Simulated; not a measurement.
# N6La3V2, a composed functional: a self-consistent calculation at fixed positions

Program: an electronic-structure code (development build), plane waves with its own PAW datasets. The cell is a slab in vacuum. It was generated, and needn't be a real material.

## Input

Lengths are in Å, energies in eV and positions fractional. Keys for the starting density, mixing and convergence are left out.

```yaml
crystal:
  lattice:
    - [10.504123, 0.0, 0.0]
    - [0.714919, 3.852264, 0.0]
    - [0.0, 0.0, 20.39776964]
  atoms:
    - { symbol: "N", position: [0.850979, 0.626774, 0.47472313] }
    - { symbol: "N", position: [0.89853, 0.044402, 0.55625111] }
    - { symbol: "N", position: [0.175863, 0.411324, 0.43686202] }
    - { symbol: "N", position: [0.211647, 0.893814, 0.5334305] }
    - { symbol: La, position: [0.01295, 0.027952, 0.45907954] }
    - { symbol: V, position: [0.857319, 0.54826, 0.56823004], spin: 2.0 }
    - { symbol: V, position: [0.259237, 0.323891, 0.53020496], spin: -2.0 }
    - { symbol: "N", position: [0.653489, 0.661567, 0.58328777] }
    - { symbol: "N", position: [0.437344, 0.276292, 0.50294929] }
    - { symbol: La, position: [0.68686, 0.158057, 0.48912719] }
    - { symbol: La, position: [0.355177, 0.819859, 0.41671223] }
kpoints:
  mp_grid: { grid: [2, 5, 1], shift: [0.0, 0.0, 0.0] }
magnetization:
  spin_polarized: true
scf:
  occupations: { method: fermi_dirac, width: 0.0305 }
hamiltonian:
  pseudopotentials: { kind: paw }
  xc: { exchange: rpbe, correlation: lyp }
efield:
  axis: 3
  dipole_correction: true
  amplitude: -0.273
basis:
  ecutwfc: 420
```

## Result

- Free energy: -26919.3433 eV per cell, -2447.2130 eV per atom (its zero depends on the PAW datasets)
- Energy extrapolated to zero smearing: -26919.3405 eV per cell
- Valence electrons: 89
- k-points at the start of the run: 6
- Spin: collinear
- Total spin moment of the cell: about -0.6 μB

Electrons near each atom are the smooth valence density's integral over a sphere (radii in Å: N 1.02, La 1.40, V 1.40). The spheres may overlap, only waves up to 11 Å⁻¹ are summed, and the values aren't ionic charges. The spin moments are the program's own, from other spheres that don't overlap.

| Atom | Electrons | Spin moment, μB |
|---|---|---|
| N 1 | 4.84 | 0.00 |
| N 2 | 4.87 | 0.00 |
| N 3 | 4.71 | 0.01 |
| N 4 | 4.79 | 0.05 |
| La 5 | 8.34 | 0.00 |
| V 6 | 12.54 | -0.01 |
| V 7 | 12.65 | -0.35 |
| N 8 | 4.44 | 0.00 |
| N 9 | 4.68 | 0.05 |
| La 10 | 8.25 | -0.01 |
| La 11 | 8.16 | -0.04 |

Long-wave Fourier components of the smooth valence density, as its integral over the cell times exp(-iG·r), in electrons:

| h k l | d, Å | Re | Im |
|---|---|---|---|
| 0 0 1 | 20.398 | -82.9 | 1.82 |
| 1 0 0 | 10.328 | 9.75 | -2.18 |
| 0 0 2 | 10.199 | 66.6 | -3.99 |
| 1 0 1 | 9.214 | -17.5 | 4.64 |
| 1 0 -1 | 9.214 | -1.31 | -0.27 |
| 1 0 2 | 7.257 | 21.4 | -6.18 |
| 1 0 -2 | 7.257 | -4.90 | 1.61 |
| 0 0 3 | 6.799 | -44.9 | 6.27 |
| 1 0 3 | 5.679 | -19.2 | 6.53 |
| 1 0 -3 | 5.679 | 7.45 | -1.28 |
| 2 0 0 | 5.164 | -17.9 | 14.1 |
| 0 0 4 | 5.099 | 23.3 | -7.96 |
| 2 0 1 | 5.006 | 15.5 | -16.2 |
| 2 0 -1 | 5.006 | 18.4 | -9.49 |

This state isn't known to be the ground state.
